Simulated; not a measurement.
# Cu2Si2Dy2, r2SCAN: a self-consistent calculation at fixed positions

Program: an electronic-structure code (development build), plane waves with its own PAW datasets. The cell is strained, with displaced atoms. It was generated, and needn't be a real material.

## Input

Lengths are in Å, energies in eV and positions fractional. Keys for the starting density, mixing and convergence are left out.

```yaml
crystal:
  lattice:
    - [2.065987, 3.565478, -0.000653]
    - [-2.060845, 3.562509, 0.006482]
    - [-0.012764, 0.00602, 7.379211]
  atoms:
    - { symbol: Cu, position: [0.356421, 0.309486, 0.25041] }
    - { symbol: Cu, position: [0.673278, 0.683481, 0.768375] }
    - { symbol: Si, position: [0.364159, 0.304719, 0.739689] }
    - { symbol: Si, position: [0.659345, 0.689942, 0.230525] }
    - { symbol: Dy, position: [0.995605, 0.040503, 0.007731] }
    - { symbol: Dy, position: [0.989934, 0.015594, 0.514944] }
kpoints:
  mp_grid: { grid: [5, 5, 3], shift: [0.5, 0.5, 0.0] }
magnetization:
  spin_polarized: false
scf:
  occupations: { method: methfessel_paxton, width: 0.2397 }
  lower_state_search: standard
hamiltonian:
  pseudopotentials: { kind: paw }
  xc: r2scan
basis:
  ecutwfc: 500
```

## Result

- Free energy: -35770.7167 eV per cell, -5961.7861 eV per atom (its zero depends on the PAW datasets)
- Energy extrapolated to zero smearing: -35770.6772 eV per cell
- Valence electrons: 86
- k-points at the start of the run: 38
- Spin: not polarised

Electrons near each atom are the smooth valence density's integral over a sphere (radii in Å: Cu 1.40, Si 1.40, Dy 1.40). The spheres may overlap, only waves up to 11 Å⁻¹ are summed, and the values aren't ionic charges.

| Atom | Electrons |
|---|---|
| Cu 1 | 18.83 |
| Cu 2 | 18.84 |
| Si 3 | 3.61 |
| Si 4 | 3.58 |
| Dy 5 | 17.88 |
| Dy 6 | 17.86 |

Long-wave Fourier components of the smooth valence density, as its integral over the cell times exp(-iG·r), in electrons:

| h k l | d, Å | Re | Im |
|---|---|---|---|
| 0 0 1 | 7.379 | 2.30 | 0.72 |
| 0 0 2 | 3.690 | -6.35 | -1.12 |
| 1 0 0 | 3.574 | 9.14 | 3.04 |
| 0 1 0 | 3.569 | 14.4 | -5.27 |
| 1 1 0 | 3.564 | 8.35 | -2.30 |
| 1 0 -1 | 3.219 | 22.2 | -1.49 |
| 0 1 1 | 3.218 | -26.2 | -0.06 |
| 1 0 1 | 3.214 | -23.7 | 4.17 |
| 1 1 1 | 3.211 | 20.9 | -5.12 |
| 0 1 -1 | 3.208 | 24.1 | -0.22 |
| 1 1 -1 | 3.207 | -23.7 | -3.19 |
| 0 1 2 | 2.570 | 29.1 | -7.55 |
| 1 0 -2 | 2.570 | 39.6 | 4.35 |
| 1 1 2 | 2.566 | 39.3 | -9.22 |

This state isn't known to be the ground state.
